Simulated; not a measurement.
# Rb4Bi4, PBE: a self-consistent calculation at fixed positions

Program: an electronic-structure code (development build), plane waves with its own PAW datasets. The cell is a slab in vacuum. It was generated, and needn't be a real material.

## Input

Lengths are in Å, energies in eV and positions fractional. Keys for the starting density, mixing and convergence are left out.

```yaml
crystal:
  lattice:
    - [10.176323, 0.0, 0.0]
    - [-0.11255, 11.279234, 0.0]
    - [0.0, 0.0, 18.25464]
  atoms:
    - { symbol: Rb, position: [0.310744, 0.029649, 0.157384] }
    - { symbol: Rb, position: [0.841056, 0.975414, 0.408682] }
    - { symbol: Rb, position: [0.838346, 0.518593, 0.095502] }
    - { symbol: Rb, position: [0.409679, 0.510624, 0.42673] }
    - { symbol: Bi, position: [0.699281, 0.96074, 0.182115] }
    - { symbol: Bi, position: [0.276819, 0.980521, 0.445279] }
    - { symbol: Bi, position: [0.338714, 0.510665, 0.089414] }
    - { symbol: Bi, position: [0.933743, 0.470559, 0.350665] }
kpoints:
  mp_grid: { grid: [2, 2, 1], shift: [0.0, 0.0, 0.0] }
magnetization:
  spin_polarized: false
scf:
  occupations: { method: fermi_dirac }
  lower_state_search: "off"
hamiltonian:
  pseudopotentials: { kind: paw }
  xc: pbe
basis:
  ecutwfc: 420
```

## Result

- Free energy: -62647.2196 eV per cell, -7830.9024 eV per atom (its zero depends on the PAW datasets)
- Energy extrapolated to zero smearing: -62646.6138 eV per cell
- Valence electrons: 96
- k-points at the start of the run: 4
- Spin: not polarised

Electrons near each atom are the smooth valence density's integral over a sphere (radii in Å: Rb 1.40, Bi 1.40). The spheres may overlap, only waves up to 11 Å⁻¹ are summed, and the values aren't ionic charges.

| Atom | Electrons |
|---|---|
| Rb 1 | 7.41 |
| Rb 2 | 7.41 |
| Rb 3 | 7.40 |
| Rb 4 | 7.40 |
| Bi 5 | 12.71 |
| Bi 6 | 12.70 |
| Bi 7 | 12.69 |
| Bi 8 | 12.69 |

Long-wave Fourier components of the smooth valence density, as its integral over the cell times exp(-iG·r), in electrons:

| h k l | d, Å | Re | Im |
|---|---|---|---|
| 0 0 1 | 18.255 | -7.15 | -59.1 |
| 0 1 0 | 11.279 | -0.29 | 4.89 |
| 1 0 0 | 10.176 | -2.52 | -5.12 |
| 0 1 1 | 9.595 | -10.7 | -0.67 |
| 0 1 -1 | 9.595 | -15.4 | 1.91 |
| 0 0 2 | 9.127 | 10.9 | -1.98 |
| 1 0 1 | 8.888 | -4.37 | 4.02 |
| 1 0 -1 | 8.888 | -14.7 | 5.72 |
| 1 -1 0 | 7.593 | -5.51 | 5.36 |
| 1 1 0 | 7.518 | -10.4 | -0.44 |
| 0 1 2 | 7.095 | -4.31 | 1.03 |
| 0 1 -2 | 7.095 | -9.68 | 2.66 |
| 1 -1 1 | 7.011 | 10.3 | 18.5 |
| 1 -1 -1 | 7.011 | -3.18 | 4.54 |

This state isn't known to be the ground state.
